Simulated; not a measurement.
# Rh3Si2Sm, a composed functional: a self-consistent calculation at fixed positions

Program: an electronic-structure code (development build), plane waves with its own PAW datasets. The cell is a known structure type with other elements put in, at an estimated volume. It was generated, and needn't be a real material.

## Input

Lengths are in Å, energies in eV and positions fractional. Keys for the starting density, mixing and convergence are left out.

```yaml
crystal:
  lattice:
    - [5.855776, 0.0, 0.0]
    - [2.927888, -5.073909, 0.0]
    - [0.053134, 0.0, -3.390208]
  atoms:
    - { symbol: Rh, position: [0.5, 0.5, 0.5] }
    - { symbol: Rh, position: [0.0, 0.5, 0.5] }
    - { symbol: Si, position: [0.336, 0.328, 0.0] }
    - { symbol: Si, position: [0.664, 0.672, 0.0] }
    - { symbol: Sm, position: [0.0, 0.0, 0.0] }
    - { symbol: Rh, position: [0.5, 0.0, 0.5] }
kpoints:
  mp_grid: { grid: [4, 4, 5], shift: [0.0, 0.0, 0.0] }
magnetization:
  spin_polarized: false
scf:
  occupations: { method: fermi_dirac }
  lower_state_search: "off"
hamiltonian:
  pseudopotentials: { kind: paw }
  xc: { exchange: rpw86, correlation: pbe }
basis:
  ecutwfc: 420
```

## Result

- Free energy: -28942.2236 eV per cell, -4823.7039 eV per atom (its zero depends on the PAW datasets)
- Energy extrapolated to zero smearing: -28941.9125 eV per cell
- Valence electrons: 75
- k-points at the start of the run: 27
- Spin: not polarised

Electrons near each atom are the smooth valence density's integral over a sphere (radii in Å: Rh 1.40, Si 1.40, Sm 1.40). The spheres may overlap, only waves up to 11 Å⁻¹ are summed, and the values aren't ionic charges.

| Atom | Electrons |
|---|---|
| Rh 1 | 16.51 |
| Rh 2 | 16.51 |
| Si 3 | 4.00 |
| Si 4 | 4.00 |
| Sm 5 | 13.64 |
| Rh 6 | 16.56 |

Long-wave Fourier components of the smooth valence density, as the integral over the cell of the density times exp(-iG·r), in electrons:

| h k l | d, Å | Re | Im |
|---|---|---|---|
| 0 1 0 | 5.074 | -4.34 | 0.00 |
| 1 0 0 | 5.071 | -4.55 | 0.00 |
| 1 1 0 | 5.071 | -4.55 | 0.00 |
| 0 0 1 | 3.390 | -22.7 | 0.00 |
| 1 2 0 | 2.929 | -0.23 | 0.00 |
| 1 -1 0 | 2.929 | -0.23 | 0.00 |
| 2 1 0 | 2.928 | -0.22 | 0.00 |
| 1 0 1 | 2.836 | 17.4 | 0.00 |
| 1 1 1 | 2.836 | 17.4 | 0.00 |
| 0 1 1 | 2.819 | 17.4 | 0.00 |
| 0 1 -1 | 2.819 | 17.4 | 0.00 |
| 1 0 -1 | 2.801 | 17.2 | 0.00 |
| 1 1 -1 | 2.801 | 17.2 | 0.00 |
| 0 2 0 | 2.537 | 33.9 | 0.00 |

A later search on this cell and these settings reached a state 2.3 meV per atom lower, so the state above isn't the ground state. Spin polarisation was switched off, and a magnetic state may lie much lower.
